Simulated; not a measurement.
# Ta4Cd4P6, a composed functional: a self-consistent calculation at fixed positions

Program: an electronic-structure code (development build), plane waves with its own PAW datasets. The cell is a known structure type with other elements put in, then strained and with its atoms displaced. It was generated, and needn't be a real material.

## Input

Lengths are in Å, energies in eV and positions fractional. Keys for the starting density, mixing and convergence are left out.

```yaml
crystal:
  lattice:
    - [-0.003637, 4.065748, -0.056589]
    - [7.154962, -2.039584, 0.045543]
    - [-0.786309, 2.159554, -9.244322]
  atoms:
    - { symbol: Ta, position: [0.259518, 0.869616, 0.328011] }
    - { symbol: Ta, position: [0.722385, 0.125178, 0.6736] }
    - { symbol: Ta, position: [0.386778, 0.746688, 0.952057] }
    - { symbol: Ta, position: [0.620233, 0.260391, 0.041653] }
    - { symbol: Cd, position: [0.032621, 0.776364, 0.689591] }
    - { symbol: Cd, position: [0.963528, 0.223597, 0.315413] }
    - { symbol: Cd, position: [0.388967, 0.466544, 0.674827] }
    - { symbol: Cd, position: [0.604602, 0.525715, 0.339152] }
    - { symbol: P, position: [0.068069, 0.036272, 0.884375] }
    - { symbol: P, position: [0.90448, 0.954059, 0.11839] }
    - { symbol: P, position: [0.177077, 0.50428, 0.190945] }
    - { symbol: P, position: [0.82928, 0.492798, 0.814167] }
    - { symbol: P, position: [0.375141, 0.234688, 0.465766] }
    - { symbol: P, position: [0.643589, 0.781736, 0.519073] }
kpoints:
  mp_grid: { grid: [5, 3, 2], shift: [0.0, 0.0, 0.5] }
magnetization:
  spin_polarized: false
scf:
  occupations: { method: gaussian, width: 0.088 }
  lower_state_search: "off"
hamiltonian:
  pseudopotentials: { kind: paw }
  xc: { exchange: r2scan, correlation: pbe }
basis:
  ecutwfc: 500
```

## Result

- Free energy: -77387.7260 eV per cell, -5527.6947 eV per atom (its zero depends on the PAW datasets)
- Energy extrapolated to zero smearing: -77387.7092 eV per cell
- Valence electrons: 162
- k-points at the start of the run: 15
- Spin: not polarised

Electrons near each atom are the smooth valence density's integral over a sphere (radii in Å: Ta 1.40, Cd 1.40, P 1.39). The spheres may overlap, only waves up to 11 Å⁻¹ are summed, and the values aren't ionic charges.

| Atom | Electrons |
|---|---|
| Ta 1 | 10.85 |
| Ta 2 | 10.83 |
| Ta 3 | 10.78 |
| Ta 4 | 10.76 |
| Cd 5 | 19.03 |
| Cd 6 | 19.10 |
| Cd 7 | 19.08 |
| Cd 8 | 19.15 |
| P 9 | 4.67 |
| P 10 | 4.63 |
| P 11 | 4.80 |
| P 12 | 4.85 |
| P 13 | 4.89 |
| P 14 | 4.85 |

Long-wave Fourier components of the smooth valence density, as its integral over the cell times exp(-iG·r), in electrons:

| h k l | d, Å | Re | Im |
|---|---|---|---|
| 0 0 1 | 9.211 | -20.4 | 1.03 |
| 0 1 0 | 7.126 | -14.4 | -0.48 |
| 0 1 -1 | 5.890 | 27.2 | 0.66 |
| 0 1 1 | 5.412 | -9.79 | 0.35 |
| 0 0 2 | 4.606 | -33.0 | 3.71 |
| 0 1 -2 | 4.032 | 8.80 | 1.36 |
| 1 -1 1 | 3.863 | -9.56 | 0.67 |
| 1 0 1 | 3.826 | 5.44 | -0.86 |
| 1 0 0 | 3.822 | -4.62 | 0.63 |
| 1 -1 0 | 3.784 | 7.97 | -0.30 |
| 0 1 2 | 3.723 | 11.4 | -1.44 |
| 0 2 0 | 3.563 | -12.1 | 2.89 |
| 0 2 -1 | 3.425 | -4.33 | -0.15 |
| 1 -1 2 | 3.375 | -11.0 | 0.49 |

This state isn't known to be the ground state.
